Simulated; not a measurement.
# Au4Ba2Cd8, PBE: a self-consistent calculation at fixed positions

Program: an electronic-structure code (development build), plane waves with its own PAW datasets. The cell is a known structure type with other elements put in, then strained and with its atoms displaced. It was generated, and needn't be a real material.

## Input

Lengths are in Å, energies in eV and positions fractional. Keys for the starting density, mixing and convergence are left out.

```yaml
crystal:
  lattice:
    - [8.476844, 0.035287, 0.031933]
    - [0.035287, 8.492552, -0.063225]
    - [0.017021, -0.0337, 4.499668]
  atoms:
    - { symbol: Au, position: [0.275029, 0.253803, 0.014647] }
    - { symbol: Au, position: [0.233288, 0.779813, 0.488693] }
    - { symbol: Au, position: [0.721682, 0.739364, 0.00892] }
    - { symbol: Au, position: [0.766767, 0.234161, 0.501302] }
    - { symbol: Ba, position: [0.001415, 0.992282, 0.991758] }
    - { symbol: Ba, position: [0.503064, 0.499681, 0.509231] }
    - { symbol: Cd, position: [0.858814, 0.417398, 0.007896] }
    - { symbol: Cd, position: [0.094914, 0.352234, 0.509756] }
    - { symbol: Cd, position: [0.157117, 0.593555, 0.013405] }
    - { symbol: Cd, position: [0.91134, 0.653807, 0.490006] }
    - { symbol: Cd, position: [0.34001, 0.092539, 0.508321] }
    - { symbol: Cd, position: [0.583504, 0.160212, 0.992083] }
    - { symbol: Cd, position: [0.654011, 0.920649, 0.498223] }
    - { symbol: Cd, position: [0.416129, 0.840987, 0.003804] }
kpoints:
  mp_grid: { grid: [2, 2, 4], shift: [0.5, 0.0, 0.0] }
magnetization:
  spin_polarized: false
scf:
  occupations: { method: gaussian, width: 0.0241 }
  lower_state_search: "off"
hamiltonian:
  pseudopotentials: { kind: paw }
  xc: pbe
basis:
  ecutwfc: 420
```

## Result

- Free energy: -130536.9091 eV per cell, -9324.0649 eV per atom (its zero depends on the PAW datasets)
- Energy extrapolated to zero smearing: -130536.9059 eV per cell
- Valence electrons: 256
- k-points at the start of the run: 8
- Spin: not polarised

Electrons near each atom are the smooth valence density's integral over a sphere (radii in Å: Au 1.40, Ba 1.40, Cd 1.40). The spheres may overlap, only waves up to 11 Å⁻¹ are summed, and the values aren't ionic charges.

| Atom | Electrons |
|---|---|
| Au 1 | 17.94 |
| Au 2 | 17.91 |
| Au 3 | 17.91 |
| Au 4 | 17.89 |
| Ba 5 | 7.38 |
| Ba 6 | 7.38 |
| Cd 7 | 18.79 |
| Cd 8 | 18.78 |
| Cd 9 | 18.80 |
| Cd 10 | 18.78 |
| Cd 11 | 18.88 |
| Cd 12 | 18.82 |
| Cd 13 | 18.82 |
| Cd 14 | 18.83 |

Long-wave Fourier components of the smooth valence density, as its integral over the cell times exp(-iG·r), in electrons:

| h k l | d, Å | Re | Im |
|---|---|---|---|
| 0 1 0 | 8.492 | 1.99 | 0.25 |
| 1 0 0 | 8.476 | -1.71 | -2.14 |
| 1 1 0 | 6.024 | -54.6 | -0.09 |
| 1 -1 0 | 5.974 | -52.7 | -2.10 |
| 0 0 1 | 4.499 | -0.07 | -3.68 |
| 0 2 0 | 4.246 | -41.0 | 0.04 |
| 2 0 0 | 4.238 | -39.1 | -0.88 |
| 0 1 -1 | 4.000 | -17.5 | -0.30 |
| 1 0 1 | 3.987 | -15.8 | -2.04 |
| 1 0 -1 | 3.962 | -14.2 | 1.43 |
| 0 1 1 | 3.951 | -9.45 | 4.45 |
| 1 2 0 | 3.809 | 0.52 | 3.48 |
| 2 1 0 | 3.805 | -4.90 | -0.67 |
| 1 -2 0 | 3.784 | 9.53 | 0.16 |

This state isn't known to be the ground state.
